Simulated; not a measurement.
# O12Ba4Mo2Co2, PBE +U: a self-consistent calculation at fixed positions

Program: an electronic-structure code (development build), plane waves with its own PAW datasets. The cell matches entry 4031513 of the Crystallography Open Database, at 0.991 times its volume per atom.

## Input

Lengths are in Å, energies in eV and positions fractional. Keys for the starting density, mixing and convergence are left out.

```yaml
crystal:
  lattice:
    - [4.03141239, 4.03141239, 8.06282478]
    - [8.06282478, 4.03141239, 4.03141239]
    - [4.03141239, 8.06282478, 4.03141239]
  atoms:
    - { symbol: O, position: [0.3693, 0.8921, 0.3693] }
    - { symbol: O, position: [0.8693, 0.3921, 0.8693] }
    - { symbol: O, position: [0.3693, 0.3693, 0.8921] }
    - { symbol: O, position: [0.8693, 0.8693, 0.3921] }
    - { symbol: O, position: [0.1307, 0.6079, 0.1307] }
    - { symbol: O, position: [0.6307, 0.1079, 0.6307] }
    - { symbol: O, position: [0.1307, 0.1307, 0.6079] }
    - { symbol: O, position: [0.6307, 0.6307, 0.1079] }
    - { symbol: O, position: [0.3921, 0.8693, 0.8693] }
    - { symbol: O, position: [0.8921, 0.3693, 0.3693] }
    - { symbol: O, position: [0.1079, 0.6307, 0.6307] }
    - { symbol: O, position: [0.6079, 0.1307, 0.1307] }
    - { symbol: Ba, position: [0.125, 0.125, 0.125] }
    - { symbol: Ba, position: [0.625, 0.625, 0.625] }
    - { symbol: Ba, position: [0.375, 0.375, 0.375] }
    - { symbol: Ba, position: [0.875, 0.875, 0.875] }
    - { symbol: Mo, position: [0.25, 0.25, 0.25] }
    - { symbol: Mo, position: [0.75, 0.75, 0.75] }
    - { symbol: Co, position: [0.0, 0.0, 0.0] }
    - { symbol: Co, position: [0.5, 0.5, 0.5] }
kpoints:
  mp_grid: { grid: [4, 4, 4], shift: [0.0, 0.0, 0.0] }
magnetization:
  spin_polarized: true
scf:
  occupations: { method: cold, width: 0.0184 }
hamiltonian:
  pseudopotentials: { kind: paw }
  xc: pbe
  hubbard:
    projectors: all-electron-ortho-atomic
    sites:
      - { species: Co, l: d, u_eff: 5.83 }
      - { species: Mo, l: d, u_eff: 2.65 }
      - { species: O, l: p, u_eff: 4.94 }
basis:
  ecutwfc: 420
```

## Result

- Free energy: -50755.7631 eV per cell, -2537.7882 eV per atom (its zero depends on the PAW datasets)
- Energy extrapolated to zero smearing: -50755.7631 eV per cell
- Valence electrons: 174
- k-points at the start of the run: 36 (the crystal's symmetry wasn't imposed)
- Spin: collinear
- Total spin moment of the cell: about 0.0 μB

Electrons near each atom are the smooth valence density's integral over a sphere (radii in Å: O 0.95, Ba 1.40, Mo 1.40, Co 1.39). The spheres may overlap, only waves up to 11 Å⁻¹ are summed, and the values aren't ionic charges. The spin moments are the program's own, from other spheres that don't overlap.

| Atom | Electrons | Spin moment, μB |
|---|---|---|
| O 1 | 5.80 | 0.02 |
| O 2 | 5.80 | -0.02 |
| O 3 | 5.80 | 0.02 |
| O 4 | 5.80 | -0.02 |
| O 5 | 5.80 | -0.02 |
| O 6 | 5.80 | 0.02 |
| O 7 | 5.80 | -0.02 |
| O 8 | 5.80 | 0.02 |
| O 9 | 5.79 | -0.02 |
| O 10 | 5.79 | 0.02 |
| O 11 | 5.79 | 0.02 |
| O 12 | 5.79 | -0.02 |
| Ba 13 | 7.37 | 0.00 |
| Ba 14 | 7.37 | 0.00 |
| Ba 15 | 7.37 | 0.00 |
| Ba 16 | 7.37 | 0.00 |
| Mo 17 | 13.55 | 0.00 |
| Mo 18 | 13.55 | 0.00 |
| Co 19 | 16.30 | -2.68 |
| Co 20 | 16.30 | 2.68 |

Long-wave Fourier components of the smooth valence density, as its integral over the cell times exp(-iG·r), in electrons:

| h k l | d, Å | Re | Im |
|---|---|---|---|
| 1 0 1 | 4.655 | 3.95 | 0.00 |
| 1 1 0 | 4.655 | 3.95 | 0.00 |
| 0 1 1 | 4.655 | 3.93 | 0.00 |
| 2 2 2 | 4.655 | 3.93 | 0.00 |
| 1 1 2 | 4.031 | 46.6 | 0.00 |
| 1 2 1 | 4.031 | 46.6 | 0.00 |
| 2 1 1 | 4.031 | 46.6 | 0.00 |
| 2 1 2 | 3.700 | 0.04 | 0.00 |
| 2 2 1 | 3.700 | -0.04 | 0.00 |
| 0 1 -1 | 2.851 | 33.3 | 0.00 |
| 1 0 -1 | 2.851 | 33.2 | 0.00 |
| 1 -1 0 | 2.851 | 33.2 | 0.00 |
| 2 3 3 | 2.851 | 33.2 | 0.00 |
| 3 2 3 | 2.851 | 33.2 | 0.00 |

This state isn't known to be the ground state.
